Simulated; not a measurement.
# Ce3P2O8, PBE: a self-consistent calculation at fixed positions

Program: an electronic-structure code (development build), plane waves with its own PAW datasets. The cell is disordered. It was generated, and needn't be a real material.

## Input

Lengths are in Å, energies in eV and positions fractional. Keys for the starting density, mixing and convergence are left out.

```yaml
crystal:
  lattice:
    - [5.327692, -0.744836, 1.191705]
    - [0.227929, 5.908649, 0.83646]
    - [0.496997, -0.705962, 5.474824]
  atoms:
    - { symbol: Ce, position: [0.956611, 0.536958, 0.429608] }
    - { symbol: Ce, position: [0.398225, 0.922726, 0.775965] }
    - { symbol: Ce, position: [0.565913, 0.204132, 0.207781] }
    - { symbol: P, position: [0.432645, 0.556778, 0.500009] }
    - { symbol: P, position: [0.189818, 0.332805, 0.96672] }
    - { symbol: O, position: [0.941821, 0.013239, 0.944923] }
    - { symbol: O, position: [0.802032, 0.925039, 0.389008] }
    - { symbol: O, position: [0.601174, 0.675996, 0.030871] }
    - { symbol: O, position: [0.881696, 0.775646, 0.815169] }
    - { symbol: O, position: [0.931923, 0.253296, 0.785784] }
    - { symbol: O, position: [0.942534, 0.553695, 0.973726] }
    - { symbol: O, position: [0.025804, 0.140519, 0.270391] }
    - { symbol: O, position: [0.19399, 0.912954, 0.259534] }
kpoints:
  mp_grid: { grid: [4, 3, 4], shift: [0.0, 0.0, 0.0] }
magnetization:
  spin_polarized: false
scf:
  occupations: { method: cold, width: 0.0351 }
  lower_state_search: "off"
hamiltonian:
  pseudopotentials: { kind: paw }
  xc: pbe
basis:
  ecutwfc: 420
```

## Result

- Free energy: -25762.9401 eV per cell, -1981.7646 eV per atom (its zero depends on the PAW datasets)
- Energy extrapolated to zero smearing: -25762.9391 eV per cell
- Valence electrons: 94
- k-points at the start of the run: 26
- Spin: not polarised

Electrons near each atom are the smooth valence density's integral over a sphere (radii in Å: Ce 1.40, P 1.39, O 0.95). The spheres may overlap, only waves up to 11 Å⁻¹ are summed, and the values aren't ionic charges.

| Atom | Electrons |
|---|---|
| Ce 1 | 9.38 |
| Ce 2 | 9.38 |
| Ce 3 | 9.41 |
| P 4 | 4.65 |
| P 5 | 4.94 |
| O 6 | 5.53 |
| O 7 | 5.53 |
| O 8 | 5.43 |
| O 9 | 5.51 |
| O 10 | 5.55 |
| O 11 | 5.57 |
| O 12 | 5.59 |
| O 13 | 5.52 |

Long-wave Fourier components of the smooth valence density, as its integral over the cell times exp(-iG·r), in electrons:

| h k l | d, Å | Re | Im |
|---|---|---|---|
| 0 1 0 | 5.954 | 7.87 | 3.16 |
| 0 0 1 | 5.252 | 9.58 | -5.26 |
| 1 0 0 | 5.210 | 15.1 | 7.96 |
| 1 0 1 | 4.483 | 1.02 | 2.96 |
| 1 -1 0 | 4.076 | 0.04 | -0.67 |
| 0 1 1 | 4.017 | -3.98 | -2.64 |
| 0 1 -1 | 3.865 | 8.84 | 1.21 |
| 1 1 0 | 3.782 | -4.25 | -5.58 |
| 1 -1 1 | 3.637 | -1.00 | -3.69 |
| 1 1 1 | 3.528 | 4.47 | -11.2 |
| 1 0 -1 | 3.220 | 2.22 | 0.65 |
| 0 2 0 | 2.977 | 3.62 | -2.36 |
| 1 -1 -1 | 2.920 | 8.36 | 1.70 |
| 1 1 -1 | 2.752 | -4.22 | 0.62 |

This state isn't known to be the ground state.
